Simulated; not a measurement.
# Al4Tb2Ge2Pd, r2SCAN: a self-consistent calculation at fixed positions

Program: an electronic-structure code (development build), plane waves with its own PAW datasets. The cell is a known structure type with other elements put in, at an estimated volume. It was generated, and needn't be a real material.

## Input

Lengths are in Å, energies in eV and positions fractional. Keys for the starting density, mixing and convergence are left out.

```yaml
crystal:
  lattice:
    - [0.0, 4.187233, 0.0]
    - [4.187233, 0.0, 0.0]
    - [2.093616, 2.093616, -9.794971]
  atoms:
    - { symbol: Al, position: [0.0672, 0.5672, 0.8656] }
    - { symbol: Al, position: [0.5672, 0.0672, 0.8656] }
    - { symbol: Al, position: [0.9328, 0.4328, 0.1344] }
    - { symbol: Al, position: [0.4328, 0.9328, 0.1344] }
    - { symbol: Tb, position: [0.1864, 0.1864, 0.6272] }
    - { symbol: Tb, position: [0.8136, 0.8136, 0.3728] }
    - { symbol: Ge, position: [0.3383, 0.3383, 0.3234] }
    - { symbol: Ge, position: [0.6617, 0.6617, 0.6766] }
    - { symbol: Pd, position: [0.0, 0.0, 0.0] }
kpoints:
  mp_grid: { grid: [5, 5, 2], shift: [0.0, 0.0, 0.0] }
magnetization:
  spin_polarized: false
scf:
  occupations: { method: fermi_dirac, width: 0.0292 }
  lower_state_search: standard
hamiltonian:
  pseudopotentials: { kind: paw }
  xc: r2scan
basis:
  ecutwfc: 500
```

## Result

- Free energy: -37662.0643 eV per cell, -4184.6738 eV per atom (its zero depends on the PAW datasets)
- Energy extrapolated to zero smearing: -37662.0481 eV per cell
- Valence electrons: 96
- k-points at the start of the run: 18
- Spin: not polarised

Electrons near each atom are the smooth valence density's integral over a sphere (radii in Å: Al 1.40, Tb 1.40, Ge 1.40, Pd 1.40). The spheres may overlap, only waves up to 11 Å⁻¹ are summed, and the values aren't ionic charges.

| Atom | Electrons |
|---|---|
| Al 1 | 2.26 |
| Al 2 | 2.26 |
| Al 3 | 2.26 |
| Al 4 | 2.26 |
| Tb 5 | 16.87 |
| Tb 6 | 16.87 |
| Ge 7 | 13.12 |
| Ge 8 | 13.12 |
| Pd 9 | 17.91 |

Long-wave Fourier components of the smooth valence density, as its integral over the cell times exp(-iG·r), in electrons:

| h k l | d, Å | Re | Im |
|---|---|---|---|
| 0 0 1 | 9.795 | -12.9 | 0.00 |
| 0 0 2 | 4.897 | -0.91 | 0.00 |
| 0 1 0 | 4.095 | 13.3 | 0.00 |
| 1 0 0 | 4.095 | 13.3 | 0.00 |
| 0 1 1 | 4.095 | 13.3 | 0.00 |
| 1 0 1 | 4.095 | 13.3 | 0.00 |
| 0 1 2 | 3.525 | 10.1 | 0.00 |
| 1 0 2 | 3.525 | 10.1 | 0.00 |
| 0 1 -1 | 3.525 | 10.1 | 0.00 |
| 1 0 -1 | 3.525 | 10.1 | 0.00 |
| 0 0 3 | 3.265 | 48.4 | 0.00 |
| 1 1 1 | 2.961 | 51.8 | 0.00 |
| 1 -1 0 | 2.961 | 51.8 | 0.00 |
| 0 1 3 | 2.861 | 24.6 | 0.00 |

This state isn't known to be the ground state.
